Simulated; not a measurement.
# K2SeRu6, r2SCAN: a self-consistent calculation at fixed positions

Program: an electronic-structure code (development build), plane waves with its own PAW datasets. The cell is a known structure type with other elements put in, then strained and with its atoms displaced. It was generated, and needn't be a real material.

## Input

Lengths are in Å, energies in eV and positions fractional. Keys for the starting density, mixing and convergence are left out.

```yaml
crystal:
  lattice:
    - [0.02201, 4.588755, 4.596977]
    - [4.584856, 0.018491, 4.600496]
    - [4.582826, 4.590244, 0.020521]
  atoms:
    - { symbol: K, position: [0.253778, 0.232187, 0.251434] }
    - { symbol: K, position: [0.751344, 0.759189, 0.734344] }
    - { symbol: Se, position: [0.000949, 0.001194, 0.001683] }
    - { symbol: Ru, position: [0.759107, 0.247843, 0.244316] }
    - { symbol: Ru, position: [0.265845, 0.745578, 0.244381] }
    - { symbol: Ru, position: [0.246726, 0.760388, 0.749367] }
    - { symbol: Ru, position: [0.755966, 0.251994, 0.757022] }
    - { symbol: Ru, position: [0.245139, 0.238259, 0.765093] }
    - { symbol: Ru, position: [0.756235, 0.756392, 0.250221] }
kpoints:
  mp_grid: { grid: [4, 4, 4], shift: [0.5, 0.0, 0.0] }
magnetization:
  spin_polarized: false
scf:
  occupations: { method: fermi_dirac }
  lower_state_search: "off"
hamiltonian:
  pseudopotentials: { kind: paw }
  xc: r2scan
basis:
  ecutwfc: 500
```

## Result

- Free energy: -43892.4536 eV per cell, -4876.9393 eV per atom (its zero depends on the PAW datasets)
- Energy extrapolated to zero smearing: -43892.1729 eV per cell
- Valence electrons: 130
- k-points at the start of the run: 32
- Spin: not polarised

Electrons near each atom are the smooth valence density's integral over a sphere (radii in Å: K 1.40, Se 1.40, Ru 1.40). The spheres may overlap, only waves up to 11 Å⁻¹ are summed, and the values aren't ionic charges.

| Atom | Electrons |
|---|---|
| K 1 | 7.98 |
| K 2 | 7.98 |
| Se 3 | 16.65 |
| Ru 4 | 14.92 |
| Ru 5 | 14.83 |
| Ru 6 | 14.90 |
| Ru 7 | 14.91 |
| Ru 8 | 14.95 |
| Ru 9 | 14.91 |

Long-wave Fourier components of the smooth valence density, as its integral over the cell times exp(-iG·r), in electrons:

| h k l | d, Å | Re | Im |
|---|---|---|---|
| 1 1 1 | 5.313 | 15.9 | -0.45 |
| 0 1 0 | 5.284 | 17.1 | -0.08 |
| 0 0 1 | 5.281 | 15.8 | -0.24 |
| 1 0 0 | 5.279 | 14.9 | -0.04 |
| 1 1 0 | 4.588 | 25.2 | -3.33 |
| 1 0 1 | 4.580 | 25.1 | -0.02 |
| 0 1 1 | 4.573 | 25.1 | -1.77 |
| 2 1 1 | 3.248 | 1.78 | 2.78 |
| 1 2 1 | 3.248 | 1.53 | 0.72 |
| 1 1 2 | 3.243 | 1.51 | 0.49 |
| 0 1 -1 | 3.236 | 1.57 | -2.71 |
| 1 0 -1 | 3.231 | 1.56 | -2.04 |
| 1 -1 0 | 3.229 | 1.64 | 0.55 |
| 2 2 1 | 2.773 | 9.28 | -0.33 |

This state isn't known to be the ground state.
